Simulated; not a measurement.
# S6Mg2, PBE: a self-consistent calculation at fixed positions

Program: an electronic-structure code (development build), plane waves with its own PAW datasets. The cell is a crystal's, with a point defect. It was generated, and needn't be a real material.

## Input

Lengths are in Å, energies in eV and positions fractional. Keys for the starting density, mixing and convergence are left out.

```yaml
crystal:
  lattice:
    - [0.057158, 3.555487, 3.369628]
    - [3.54793, 0.05074, 3.376046]
    - [3.575873, 3.589848, 0.022798]
  atoms:
    - { symbol: S, position: [0.761189, 0.216575, 0.289783] }
    - { symbol: S, position: [0.229325, 0.685457, 0.29433] }
    - { symbol: S, position: [0.255618, 0.74846, 0.73741] }
    - { symbol: S, position: [0.751853, 0.237271, 0.740417] }
    - { symbol: S, position: [0.172516, 0.273836, 0.789356] }
    - { symbol: S, position: [0.686584, 0.793985, 0.21695] }
    - { symbol: Mg, position: [0.211516, 0.332114, 0.196348] }
    - { symbol: Mg, position: [0.70439, 0.733663, 0.79121] }
kpoints:
  mp_grid: { grid: [5, 5, 5], shift: [0.5, 0.0, 0.0] }
magnetization:
  spin_polarized: false
scf:
  occupations: { method: fermi_dirac }
  lower_state_search: "off"
hamiltonian:
  pseudopotentials: { kind: paw }
  xc: pbe
basis:
  ecutwfc: 420
```

## Result

- Free energy: -9247.0565 eV per cell, -1155.8821 eV per atom (its zero depends on the PAW datasets)
- Energy extrapolated to zero smearing: -9247.0102 eV per cell
- Valence electrons: 56
- k-points at the start of the run: 63
- Spin: not polarised

Electrons near each atom are the smooth valence density's integral over a sphere (radii in Å: S 1.32, Mg 1.40). The spheres may overlap, only waves up to 11 Å⁻¹ are summed, and the values aren't ionic charges.

| Atom | Electrons |
|---|---|
| S 1 | 5.92 |
| S 2 | 5.99 |
| S 3 | 5.93 |
| S 4 | 5.96 |
| S 5 | 6.00 |
| S 6 | 5.92 |
| Mg 7 | 10.52 |
| Mg 8 | 10.22 |

Long-wave Fourier components of the smooth valence density, as its integral over the cell times exp(-iG·r), in electrons:

| h k l | d, Å | Re | Im |
|---|---|---|---|
| 1 1 1 | 4.064 | -0.47 | -0.01 |
| 0 0 1 | 4.028 | 3.98 | 0.37 |
| 0 1 0 | 3.989 | -4.81 | 0.74 |
| 1 0 0 | 3.979 | 0.64 | 0.04 |
| 1 0 1 | 3.546 | -8.34 | -2.38 |
| 0 1 1 | 3.533 | -8.93 | 1.82 |
| 1 1 0 | 3.361 | -8.29 | -0.03 |
| 1 1 2 | 2.533 | 8.58 | 2.48 |
| 1 -1 0 | 2.473 | 6.76 | 9.05 |
| 1 2 1 | 2.445 | 8.12 | -0.18 |
| 2 1 1 | 2.445 | 9.35 | 1.27 |
| 0 1 -1 | 2.434 | 7.09 | -2.42 |
| 1 0 -1 | 2.425 | 8.73 | 1.69 |
| 2 1 2 | 2.146 | 1.60 | 0.78 |

This state isn't known to be the ground state.
